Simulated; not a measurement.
# Y2Au2Ge2, r2SCAN: a self-consistent calculation at fixed positions

Program: an electronic-structure code (development build), plane waves with its own PAW datasets. The cell is a known structure type with other elements put in, at an estimated volume. It was generated, and needn't be a real material.

## Input

Lengths are in Å, energies in eV and positions fractional. Keys for the starting density, mixing and convergence are left out.

```yaml
crystal:
  lattice:
    - [4.466163, 0.0, 0.0]
    - [-2.233082, 3.867813, 0.0]
    - [0.0, 0.0, 7.339689]
  atoms:
    - { symbol: "Y", position: [0.0, 0.0, 0.9628] }
    - { symbol: "Y", position: [0.0, 0.0, 0.4628] }
    - { symbol: Au, position: [0.3333, 0.6667, 0.25] }
    - { symbol: Au, position: [0.6666, 0.3333, 0.75] }
    - { symbol: Ge, position: [0.3333, 0.6667, 0.6705] }
    - { symbol: Ge, position: [0.6666, 0.3333, 0.1705] }
kpoints:
  mp_grid: { grid: [5, 5, 3], shift: [0.0, 0.0, 0.0] }
magnetization:
  spin_polarized: false
scf:
  occupations: { method: fermi_dirac, width: 0.0841 }
  lower_state_search: "off"
hamiltonian:
  pseudopotentials: { kind: paw }
  xc: r2scan
basis:
  ecutwfc: 500
```

## Result

- Free energy: -42657.8176 eV per cell, -7109.6363 eV per atom (its zero depends on the PAW datasets)
- Energy extrapolated to zero smearing: -42657.8059 eV per cell
- Valence electrons: 88
- k-points at the start of the run: 24
- Spin: not polarised

Electrons near each atom are the smooth valence density's integral over a sphere (radii in Å: Y 1.40, Au 1.40, Ge 1.40). The spheres may overlap, only waves up to 11 Å⁻¹ are summed, and the values aren't ionic charges.

| Atom | Electrons |
|---|---|
| Y 1 | 8.82 |
| Y 2 | 8.82 |
| Au 3 | 18.06 |
| Au 4 | 18.06 |
| Ge 5 | 13.08 |
| Ge 6 | 13.08 |

Long-wave Fourier components of the smooth valence density, as its integral over the cell times exp(-iG·r), in electrons:

| h k l | d, Å | Re | Im |
|---|---|---|---|
| 0 1 0 | 3.868 | -11.8 | 0.00 |
| 1 -1 0 | 3.868 | -11.8 | -0.01 |
| 1 0 0 | 3.868 | -11.8 | -0.01 |
| 0 0 2 | 3.670 | -27.5 | -12.3 |
| 0 1 1 | 3.422 | 6.76 | -8.70 |
| 0 1 -1 | 3.422 | -6.76 | -8.70 |
| 1 -1 1 | 3.422 | 6.77 | -8.70 |
| 1 -1 -1 | 3.422 | -6.76 | -8.70 |
| 1 0 1 | 3.422 | -6.77 | 8.70 |
| 1 0 -1 | 3.422 | 6.76 | 8.70 |
| 0 1 2 | 2.662 | 23.2 | 11.6 |
| 0 1 -2 | 2.662 | 23.2 | -11.6 |
| 1 0 2 | 2.662 | 23.2 | 11.6 |
| 1 0 -2 | 2.662 | 23.2 | -11.6 |

This state isn't known to be the ground state.
